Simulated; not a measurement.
# Ce2O6B2, PBE: a self-consistent calculation at fixed positions

Program: an electronic-structure code (development build), plane waves with its own PAW datasets. The cell matches entry 1511027 of the Crystallography Open Database, at 1.012 times its volume per atom.

## Input

Lengths are in Å, energies in eV and positions fractional. Keys for the starting density, mixing and convergence are left out.

```yaml
crystal:
  lattice:
    - [6.327626, 0.0, 0.0]
    - [0.0, 5.079711, 0.0]
    - [-1.249189, 0.0, 3.955183]
  atoms:
    - { symbol: Ce, position: [0.7755, 0.25, 0.6209] }
    - { symbol: Ce, position: [0.2245, 0.75, 0.3791] }
    - { symbol: O, position: [0.376, 0.25, 0.311] }
    - { symbol: O, position: [0.624, 0.75, 0.689] }
    - { symbol: B, position: [0.215, 0.25, 0.999] }
    - { symbol: B, position: [0.785, 0.75, 0.001] }
    - { symbol: O, position: [0.179, 0.018, 0.845] }
    - { symbol: O, position: [0.821, 0.518, 0.155] }
    - { symbol: O, position: [0.821, 0.982, 0.155] }
    - { symbol: O, position: [0.179, 0.482, 0.845] }
kpoints:
  mp_grid: { grid: [3, 4, 5], shift: [0.5, 0.5, 0.5] }
magnetization:
  spin_polarized: false
scf:
  occupations: { method: fermi_dirac, width: 0.013 }
  lower_state_search: "off"
hamiltonian:
  pseudopotentials: { kind: paw }
  xc: pbe
basis:
  ecutwfc: 420
```

## Result

- Free energy: -16880.5219 eV per cell, -1688.0522 eV per atom (its zero depends on the PAW datasets)
- Energy extrapolated to zero smearing: -16880.5134 eV per cell
- Valence electrons: 66
- k-points at the start of the run: 16
- Spin: not polarised

Electrons near each atom are the smooth valence density's integral over a sphere (radii in Å: Ce 1.40, O 0.95, B 1.15). The spheres may overlap, only waves up to 11 Å⁻¹ are summed, and the values aren't ionic charges.

| Atom | Electrons |
|---|---|
| Ce 1 | 9.22 |
| Ce 2 | 9.22 |
| O 3 | 5.84 |
| O 4 | 5.84 |
| B 5 | 5.85 |
| B 6 | 5.85 |
| O 7 | 5.91 |
| O 8 | 5.91 |
| O 9 | 5.91 |
| O 10 | 5.91 |

Long-wave Fourier components of the smooth valence density, as the integral over the cell of the density times exp(-iG·r), in electrons:

| h k l | d, Å | Re | Im |
|---|---|---|---|
| 1 0 0 | 6.034 | 5.60 | 0.00 |
| 0 0 1 | 3.955 | 1.52 | 0.00 |
| 1 0 -1 | 3.888 | 7.13 | 0.00 |
| 1 1 0 | 3.886 | 0.18 | 0.00 |
| 1 -1 0 | 3.886 | -0.18 | 0.00 |
| 0 1 1 | 3.121 | -0.11 | 0.00 |
| 0 1 -1 | 3.121 | 0.11 | 0.00 |
| 1 1 -1 | 3.087 | -15.9 | 0.00 |
| 1 -1 -1 | 3.087 | 15.9 | 0.00 |
| 2 0 0 | 3.017 | -22.3 | 0.00 |
| 1 0 1 | 2.928 | 7.76 | 0.00 |
| 2 0 -1 | 2.848 | -20.0 | 0.00 |
| 2 1 0 | 2.594 | 8.27 | 0.00 |
| 2 -1 0 | 2.594 | -8.27 | 0.00 |

This state isn't known to be the ground state. Spin polarisation was switched off, and a magnetic state may lie much lower.
